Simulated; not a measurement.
# Cl4Al2, PBE: a self-consistent calculation at fixed positions

Program: an electronic-structure code (development build), plane waves with its own PAW datasets. The cell is a known structure type with other elements put in, at an estimated volume. It was generated, and needn't be a real material.

## Input

Lengths are in Å, energies in eV and positions fractional. Keys for the starting density, mixing and convergence are left out.

```yaml
crystal:
  lattice:
    - [0.0, 0.0, 5.422553]
    - [5.447988, 0.0, 0.0]
    - [2.723994, 5.089452, -2.711276]
  atoms:
    - { symbol: Cl, position: [0.11501, 0.09919, 0.23002] }
    - { symbol: Cl, position: [0.88499, 0.90081, 0.76998] }
    - { symbol: Cl, position: [0.38499, 0.32921, 0.76998] }
    - { symbol: Cl, position: [0.61501, 0.67079, 0.23002] }
    - { symbol: Al, position: [0.25, 0.0, 0.0] }
    - { symbol: Al, position: [0.75, 0.0, 0.0] }
kpoints:
  mp_grid: { grid: [4, 4, 4], shift: [0.0, 0.0, 0.0] }
magnetization:
  spin_polarized: false
scf:
  occupations: { method: fermi_dirac }
  lower_state_search: "off"
hamiltonian:
  pseudopotentials: { kind: paw }
  xc: pbe
basis:
  ecutwfc: 420
```

## Result

- Free energy: -5394.2687 eV per cell, -899.0448 eV per atom (its zero depends on the PAW datasets)
- Energy extrapolated to zero smearing: -5394.1850 eV per cell
- Valence electrons: 34
- k-points at the start of the run: 18
- Spin: not polarised

Electrons near each atom are the smooth valence density's integral over a sphere (radii in Å: Cl 1.28, Al 1.40). The spheres may overlap, only waves up to 11 Å⁻¹ are summed, and the values aren't ionic charges.

| Atom | Electrons |
|---|---|
| Cl 1 | 6.37 |
| Cl 2 | 6.37 |
| Cl 3 | 6.37 |
| Cl 4 | 6.37 |
| Al 5 | 3.04 |
| Al 6 | 3.04 |

Long-wave Fourier components of the smooth valence density, as its integral over the cell times exp(-iG·r), in electrons:

| h k l | d, Å | Re | Im |
|---|---|---|---|
| 0 0 1 | 5.090 | 5.95 | 0.00 |
| 0 1 0 | 4.803 | 6.51 | 0.00 |
| 0 1 1 | 4.803 | 6.51 | 0.00 |
| 1 1 1 | 3.067 | -13.7 | 0.00 |
| 1 -1 0 | 3.067 | 13.7 | 0.00 |
| 1 -1 -2 | 3.067 | -13.7 | 0.00 |
| 1 1 -1 | 3.067 | 13.7 | 0.00 |
| 0 1 2 | 2.880 | -0.89 | 0.00 |
| 0 1 -1 | 2.880 | -0.89 | 0.00 |
| 0 2 1 | 2.724 | -10.0 | 0.00 |
| 2 0 -1 | 2.711 | 11.6 | 0.00 |
| 0 0 2 | 2.545 | -9.78 | 0.00 |
| 0 2 0 | 2.402 | -0.96 | 0.00 |
| 0 2 2 | 2.402 | -0.96 | 0.00 |

This state isn't known to be the ground state.
